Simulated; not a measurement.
# TlSc3Ga, a composed functional: a self-consistent calculation at fixed positions

Program: an electronic-structure code (development build), plane waves with its own PAW datasets. The cell is a known structure type with other elements put in, at an estimated volume. It was generated, and needn't be a real material.

## Input

Lengths are in Å, energies in eV and positions fractional. Keys for the starting density, mixing and convergence are left out.

```yaml
crystal:
  lattice:
    - [4.686898, 0.0, 0.0]
    - [0.0, 4.686898, 0.0]
    - [0.0, 0.0, 4.686898]
  atoms:
    - { symbol: Tl, position: [0.0, 0.0, 0.0] }
    - { symbol: Sc, position: [0.0, 0.5, 0.5] }
    - { symbol: Sc, position: [0.5, 0.0, 0.5] }
    - { symbol: Sc, position: [0.5, 0.5, 0.0] }
    - { symbol: Ga, position: [0.5, 0.5, 0.5] }
kpoints:
  mp_grid: { grid: [4, 4, 4], shift: [0.5, 0.5, 0.5] }
magnetization:
  spin_polarized: false
scf:
  occupations: { method: fermi_dirac }
  lower_state_search: "off"
hamiltonian:
  pseudopotentials: { kind: paw }
  xc: { exchange: pbe, correlation: lda }
basis:
  ecutwfc: 420
```

## Result

- Free energy: -21829.3845 eV per cell, -4365.8769 eV per atom (its zero depends on the PAW datasets)
- Energy extrapolated to zero smearing: -21829.3152 eV per cell
- Valence electrons: 59
- k-points at the start of the run: 4
- Spin: not polarised

Electrons near each atom are the smooth valence density's integral over a sphere (radii in Å: Tl 1.40, Sc 1.40, Ga 1.40). The spheres may overlap, only waves up to 11 Å⁻¹ are summed, and the values aren't ionic charges.

| Atom | Electrons |
|---|---|
| Tl 1 | 11.42 |
| Sc 2 | 9.76 |
| Sc 3 | 9.76 |
| Sc 4 | 9.76 |
| Ga 5 | 13.22 |

Long-wave Fourier components of the smooth valence density, as its integral over the cell times exp(-iG·r), in electrons:

| h k l | d, Å | Re | Im |
|---|---|---|---|
| 0 0 1 | 4.687 | -9.76 | 0.00 |
| 0 1 0 | 4.687 | -9.76 | 0.00 |
| 1 0 0 | 4.687 | -9.76 | 0.00 |
| 0 1 1 | 3.314 | 10.6 | 0.00 |
| 0 1 -1 | 3.314 | 10.6 | 0.00 |
| 1 0 1 | 3.314 | 10.6 | 0.00 |
| 1 0 -1 | 3.314 | 10.6 | 0.00 |
| 1 1 0 | 3.314 | 10.6 | 0.00 |
| 1 -1 0 | 3.314 | 10.6 | 0.00 |
| 1 1 1 | 2.706 | 14.9 | 0.00 |
| 1 1 -1 | 2.706 | 14.9 | 0.00 |
| 1 -1 1 | 2.706 | 14.9 | 0.00 |
| 1 -1 -1 | 2.706 | 14.9 | 0.00 |
| 0 0 2 | 2.343 | 27.7 | 0.00 |

This state isn't known to be the ground state.
